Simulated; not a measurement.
# Cs4HgP2, a composed functional: a self-consistent calculation at fixed positions

Program: an electronic-structure code (development build), plane waves with its own PAW datasets. The cell is a known structure type with other elements put in, then strained and with its atoms displaced. It was generated, and needn't be a real material.

## Input

Lengths are in Å, energies in eV and positions fractional. Keys for the starting density, mixing and convergence are left out.

```yaml
crystal:
  lattice:
    - [2.906447, 5.089459, 0.067199]
    - [-2.925937, 5.100712, -0.023178]
    - [0.149804, -3.35642, 9.460433]
  atoms:
    - { symbol: Cs, position: [0.389018, 0.393718, 0.167573] }
    - { symbol: Cs, position: [0.606357, 0.619378, 0.828069] }
    - { symbol: Hg, position: [0.997911, 0.99262, 0.990368] }
    - { symbol: P, position: [0.097084, 0.090553, 0.262961] }
    - { symbol: P, position: [0.912059, 0.916036, 0.733336] }
    - { symbol: Cs, position: [0.192737, 0.225857, 0.622506] }
    - { symbol: Cs, position: [0.791306, 0.787961, 0.373086] }
kpoints:
  mp_grid: { grid: [2, 2, 1], shift: [0, 0, 0] }
magnetization:
  spin_polarized: false
scf:
  occupations: { method: fermi_dirac }
hamiltonian:
  pseudopotentials: { kind: paw }
  xc:
    exchange: hjs_pbesol
    correlation: pbesol
    exx: { coeff: 0.292, omega: 0.292 }
basis:
  ecutwfc: 420
```

## Result

The hybrid ran on the mesh above. Its free energy and density were then corrected to a 4×4×2 mesh, by adding the change that a PBEsol run showed between the two meshes.

- Free energy: -37681.8034 eV per cell, -5383.1148 eV per atom (its zero depends on the PAW datasets)
- Valence electrons: 66
- k-points at the start of the run: 4
- Spin: not polarised

Electrons near each atom are the smooth valence density's integral over a sphere (radii in Å: Cs 1.40, Hg 1.40, P 1.39). The spheres may overlap, only waves up to 11 Å⁻¹ are summed, and the values aren't ionic charges.

| Atom | Electrons |
|---|---|
| Cs 1 | 6.71 |
| Cs 2 | 6.71 |
| Hg 3 | 18.67 |
| P 4 | 4.31 |
| P 5 | 4.40 |
| Cs 6 | 6.71 |
| Cs 7 | 6.71 |

Long-wave Fourier components of the smooth valence density, as its integral over the cell times exp(-iG·r), in electrons:

| h k l | d, Å | Re | Im |
|---|---|---|---|
| 0 0 1 | 9.472 | 14.5 | 1.06 |
| 1 1 -1 | 5.007 | 17.5 | -0.07 |
| 1 0 0 | 5.000 | 17.6 | 0.08 |
| 0 1 0 | 4.971 | 16.6 | 0.90 |
| 1 1 0 | 4.809 | 11.7 | 0.70 |
| 0 1 -1 | 4.809 | 12.6 | 0.07 |
| 0 0 2 | 4.736 | 2.85 | 1.63 |
| 1 0 -1 | 4.714 | 11.8 | -1.26 |
| 1 0 1 | 4.178 | 6.73 | 1.23 |
| 1 1 -2 | 4.123 | 7.27 | -0.29 |
| 0 1 1 | 4.083 | 7.76 | 1.74 |
| 0 1 -2 | 3.826 | 26.6 | -2.06 |
| 1 1 1 | 3.810 | 26.2 | 2.02 |
| 1 0 -2 | 3.719 | 25.7 | -1.24 |

This state isn't known to be the ground state.
